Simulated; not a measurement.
# K8Hg2P4, r2SCAN: a self-consistent calculation at fixed positions

Program: an electronic-structure code (development build), plane waves with its own PAW datasets. The cell is a slab in vacuum. It was generated, and needn't be a real material.

## Input

Lengths are in Å, energies in eV and positions fractional. Keys for the starting density, mixing and convergence are left out.

```yaml
crystal:
  lattice:
    - [5.540469, 0.0, 0.0]
    - [2.666742, -4.887365, 0.0]
    - [0.0, 0.0, 28.033531]
  atoms:
    - { symbol: K, position: [0.249279, 0.141043, 0.159507] }
    - { symbol: K, position: [0.989705, 0.723502, 0.484318] }
    - { symbol: K, position: [0.59048, 0.500978, 0.054072] }
    - { symbol: K, position: [0.271833, 0.061394, 0.37394] }
    - { symbol: Hg, position: [0.894529, 0.865943, 0.109504] }
    - { symbol: Hg, position: [0.612228, 0.396315, 0.437559] }
    - { symbol: P, position: [0.96518, 0.769142, 0.186773] }
    - { symbol: P, position: [0.563849, 0.398751, 0.512896] }
    - { symbol: P, position: [0.878477, 0.904836, 0.014047] }
    - { symbol: P, position: [0.568215, 0.435765, 0.348355] }
    - { symbol: K, position: [0.970142, 0.767813, 0.305715] }
    - { symbol: K, position: [0.614025, 0.376186, 0.628898] }
    - { symbol: K, position: [0.535581, 0.522232, 0.231623] }
    - { symbol: K, position: [0.314103, 0.983939, 0.551965] }
kpoints:
  mp_grid: { grid: [4, 4, 1], shift: [0.0, 0.5, 0.0] }
magnetization:
  spin_polarized: false
scf:
  occupations: { method: fermi_dirac, width: 0.0308 }
  lower_state_search: "off"
hamiltonian:
  pseudopotentials: { kind: paw }
  xc: r2scan
basis:
  ecutwfc: 500
```

## Result

- Free energy: -43034.2667 eV per cell, -3073.8762 eV per atom (its zero depends on the PAW datasets)
- Energy extrapolated to zero smearing: -43034.2464 eV per cell
- Valence electrons: 132
- k-points at the start of the run: 8
- Spin: not polarised

Electrons near each atom are the smooth valence density's integral over a sphere (radii in Å: K 1.40, Hg 1.40, P 1.39). The spheres may overlap, only waves up to 11 Å⁻¹ are summed, and the values aren't ionic charges.

| Atom | Electrons |
|---|---|
| K 1 | 7.85 |
| K 2 | 7.87 |
| K 3 | 7.82 |
| K 4 | 7.85 |
| Hg 5 | 18.78 |
| Hg 6 | 18.91 |
| P 7 | 4.63 |
| P 8 | 4.84 |
| P 9 | 4.02 |
| P 10 | 4.36 |
| K 11 | 7.84 |
| K 12 | 7.81 |
| K 13 | 7.85 |
| K 14 | 7.85 |

Long-wave Fourier components of the smooth valence density, as its integral over the cell times exp(-iG·r), in electrons:

| h k l | d, Å | Re | Im |
|---|---|---|---|
| 0 0 1 | 28.034 | -22.4 | -54.5 |
| 0 0 2 | 14.017 | 25.1 | -18.9 |
| 0 0 3 | 9.345 | -15.9 | -25.9 |
| 0 0 4 | 7.008 | -13.5 | 0.13 |
| 0 0 5 | 5.607 | -5.01 | -6.71 |
| 0 1 0 | 4.887 | -6.49 | 6.91 |
| 1 0 0 | 4.864 | -7.67 | 18.5 |
| 0 1 1 | 4.815 | 28.3 | 16.5 |
| 0 1 -1 | 4.815 | 5.52 | 18.8 |
| 1 0 1 | 4.792 | 26.9 | -1.83 |
| 1 0 -1 | 4.792 | 17.2 | 11.8 |
| 1 1 0 | 4.776 | 30.9 | 14.2 |
| 1 1 1 | 4.708 | -3.73 | 6.40 |
| 1 1 -1 | 4.708 | -25.3 | 18.1 |

This state isn't known to be the ground state.
